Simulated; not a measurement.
# EuN, HSE06: a self-consistent calculation at fixed positions

Program: an electronic-structure code (development build), plane waves with its own PAW datasets. The cell is a known structure type with other elements put in, at an estimated volume. It was generated, and needn't be a real material.

## Input

Lengths are in Å, energies in eV and positions fractional. Keys for the starting density, mixing and convergence are left out.

```yaml
crystal:
  lattice:
    - [0.0, 2.513956, 2.513956]
    - [2.513956, 0.0, 2.513956]
    - [2.513956, 2.513956, 0.0]
  atoms:
    - { symbol: Eu, position: [0.0, 0.0, 0.0], spin: 7.0 }
    - { symbol: "N", position: [0.5, 0.5, 0.5] }
kpoints:
  mp_grid: { grid: [4, 4, 4], shift: [0, 0, 0] }
magnetization:
  spin_polarized: true
scf:
  occupations: { method: fermi_dirac, width: 0.031 }
hamiltonian:
  pseudopotentials: { kind: paw }
  xc: hse06
basis:
  ecutwfc: 420
```

## Result

The hybrid ran on the mesh above. Its free energy and density were then corrected to a 6×6×6 mesh, by adding the change that a PBE run showed between the two meshes.

- Free energy: -9154.2788 eV per cell, -4577.1394 eV per atom (its zero depends on the PAW datasets)
- Valence electrons: 22
- Spin: collinear
- Total spin moment of the cell: about 6.0 μB

Electrons near each atom are the smooth valence density's integral over a sphere (radii in Å: Eu 1.40, N 1.02). The spheres may overlap, only waves up to 11 Å⁻¹ are summed, and the values aren't ionic charges. The spin moments are the program's own, from other spheres that don't overlap.

| Atom | Electrons | Spin moment, μB |
|---|---|---|
| Eu 1 | 14.72 | 5.98 |
| N 2 | 4.82 | -0.18 |

Long-wave Fourier components of the smooth valence density, as its integral over the cell times exp(-iG·r), in electrons:

| h k l | d, Å | Re | Im |
|---|---|---|---|
| 0 0 1 | 2.903 | 5.82 | 0.00 |
| 0 1 0 | 2.903 | 5.82 | 0.00 |
| 1 0 0 | 2.903 | 5.82 | 0.00 |
| 1 1 1 | 2.903 | 5.81 | 0.00 |
| 0 1 1 | 2.514 | 10.9 | 0.00 |
| 1 0 1 | 2.514 | 10.9 | 0.00 |
| 1 1 0 | 2.514 | 10.9 | 0.00 |
| 0 1 -1 | 1.778 | 6.21 | 0.00 |
| 1 0 -1 | 1.778 | 6.21 | 0.00 |
| 1 1 2 | 1.778 | 6.22 | 0.00 |
| 1 2 1 | 1.778 | 6.22 | 0.00 |
| 1 -1 0 | 1.778 | 6.21 | 0.00 |
| 2 1 1 | 1.778 | 6.22 | 0.00 |
| 0 1 2 | 1.516 | 2.28 | 0.00 |

This state isn't known to be the ground state.
